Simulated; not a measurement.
# F4, a composed functional: a self-consistent calculation at fixed positions

Program: an electronic-structure code (development build), plane waves with its own PAW datasets. The cell is a known structure type with other elements put in, at an estimated volume. It was generated, and needn't be a real material.

## Input

Lengths are in Å, energies in eV and positions fractional. Keys for the starting density, mixing and convergence are left out.

```yaml
crystal:
  lattice:
    - [1.258931, 2.18053, 0.0]
    - [-1.258931, 2.18053, 0.0]
    - [0.0, 0.0, 8.153695]
  atoms:
    - { symbol: F, position: [0.0, 0.0, 0.0] }
    - { symbol: F, position: [0.0, 0.0, 0.5] }
    - { symbol: F, position: [0.33333, 0.33334, 0.75] }
    - { symbol: F, position: [0.66666, 0.66667, 0.25] }
kpoints:
  mp_grid: { grid: [6, 6, 1], shift: [0, 0, 0] }
magnetization:
  spin_polarized: false
scf:
  occupations: { method: methfessel_paxton, width: 0.0232 }
hamiltonian:
  pseudopotentials: { kind: paw }
  xc:
    exchange: pbe
    correlation: pbe
    exx: { coeff: 0.125, omega: 0.315 }
basis:
  ecutwfc: 420
```

## Result

The hybrid ran on the mesh above. Its free energy and density were then corrected to a 8×8×3 mesh, by adding the change that a PBE run showed between the two meshes.

- Free energy: -3215.0069 eV per cell, -803.7517 eV per atom (its zero depends on the PAW datasets)
- Valence electrons: 28
- k-points at the start of the run: 7
- Spin: not polarised

Electrons near each atom are the smooth valence density's integral over a sphere (radii in Å: F 0.96). The spheres may overlap, only waves up to 11 Å⁻¹ are summed, and the values aren't ionic charges.

| Atom | Electrons |
|---|---|
| F 1 | 6.26 |
| F 2 | 6.26 |
| F 3 | 6.25 |
| F 4 | 6.25 |

Long-wave Fourier components of the smooth valence density, as its integral over the cell times exp(-iG·r), in electrons:

| h k l | d, Å | Re | Im |
|---|---|---|---|
| 0 1 0 | 2.180 | 4.20 | 0.00 |
| 1 1 0 | 2.180 | 4.20 | 0.00 |
| 1 0 0 | 2.180 | 4.20 | 0.00 |
| 0 1 1 | 2.107 | 6.97 | 0.00 |
| 0 1 -1 | 2.107 | -6.97 | 0.00 |
| 1 0 1 | 2.107 | 6.97 | 0.00 |
| 1 0 -1 | 2.107 | -6.97 | 0.00 |
| 1 1 1 | 2.107 | -6.97 | 0.00 |
| 1 1 -1 | 2.107 | 6.97 | 0.00 |
| 0 0 4 | 2.038 | 15.7 | 0.00 |
| 0 1 2 | 1.923 | 11.0 | 0.00 |
| 0 1 -2 | 1.923 | 11.0 | 0.00 |
| 1 0 2 | 1.923 | 11.0 | 0.00 |
| 1 0 -2 | 1.923 | 11.0 | 0.00 |

This state isn't known to be the ground state.
